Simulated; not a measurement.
# Pd4Sm4In2, PBE: a self-consistent calculation at fixed positions

Program: an electronic-structure code (development build), plane waves with its own PAW datasets. The cell is a known structure type with other elements put in, at an estimated volume. It was generated, and needn't be a real material.

## Input

Lengths are in Å, energies in eV and positions fractional. Keys for the starting density, mixing and convergence are left out.

```yaml
crystal:
  lattice:
    - [7.744649, 0.0, 0.0]
    - [0.0, 7.744649, 0.0]
    - [0.0, 0.0, 3.727517]
  atoms:
    - { symbol: Pd, position: [0.3745, 0.8745, 0.0] }
    - { symbol: Pd, position: [0.1255, 0.3745, 0.0] }
    - { symbol: Pd, position: [0.6255, 0.1255, 0.0] }
    - { symbol: Pd, position: [0.8745, 0.6255, 0.0] }
    - { symbol: Sm, position: [0.176, 0.676, 0.5] }
    - { symbol: Sm, position: [0.324, 0.176, 0.5] }
    - { symbol: Sm, position: [0.824, 0.324, 0.5] }
    - { symbol: Sm, position: [0.676, 0.824, 0.5] }
    - { symbol: In, position: [0.0, 0.0, 0.0] }
    - { symbol: In, position: [0.5, 0.5, 0.0] }
kpoints:
  mp_grid: { grid: [3, 3, 5], shift: [0.0, 0.0, 0.5] }
magnetization:
  spin_polarized: false
scf:
  occupations: { method: fermi_dirac }
  lower_state_search: "off"
hamiltonian:
  pseudopotentials: { kind: paw }
  xc: pbe
basis:
  ecutwfc: 420
```

## Result

- Free energy: -72055.1683 eV per cell, -7205.5168 eV per atom (its zero depends on the PAW datasets)
- Energy extrapolated to zero smearing: -72053.6072 eV per cell
- Valence electrons: 162
- k-points at the start of the run: 9
- Spin: not polarised

Electrons near each atom are the smooth valence density's integral over a sphere (radii in Å: Pd 1.40, Sm 1.40, In 1.40). The spheres may overlap, only waves up to 11 Å⁻¹ are summed, and the values aren't ionic charges.

| Atom | Electrons |
|---|---|
| Pd 1 | 17.38 |
| Pd 2 | 17.38 |
| Pd 3 | 17.38 |
| Pd 4 | 17.38 |
| Sm 5 | 13.76 |
| Sm 6 | 13.76 |
| Sm 7 | 13.76 |
| Sm 8 | 13.76 |
| In 9 | 11.47 |
| In 10 | 11.47 |

Long-wave Fourier components of the smooth valence density, as its integral over the cell times exp(-iG·r), in electrons:

| h k l | d, Å | Re | Im |
|---|---|---|---|
| 1 1 0 | 5.476 | -19.9 | 0.00 |
| 1 -1 0 | 5.476 | -19.9 | 0.00 |
| 0 2 0 | 3.872 | -7.62 | 0.00 |
| 2 0 0 | 3.872 | -7.62 | 0.00 |
| 0 0 1 | 3.728 | 30.3 | 0.00 |
| 1 2 0 | 3.463 | 8.46 | 0.00 |
| 1 -2 0 | 3.463 | -8.46 | 0.00 |
| 2 1 0 | 3.463 | -8.46 | 0.00 |
| 2 -1 0 | 3.463 | 8.46 | 0.00 |
| 1 1 1 | 3.081 | -1.04 | 0.00 |
| 1 1 -1 | 3.081 | -1.04 | 0.00 |
| 1 -1 1 | 3.081 | -1.04 | 0.00 |
| 1 -1 -1 | 3.081 | -1.04 | 0.00 |
| 2 2 0 | 2.738 | 25.1 | 0.00 |

This state isn't known to be the ground state.
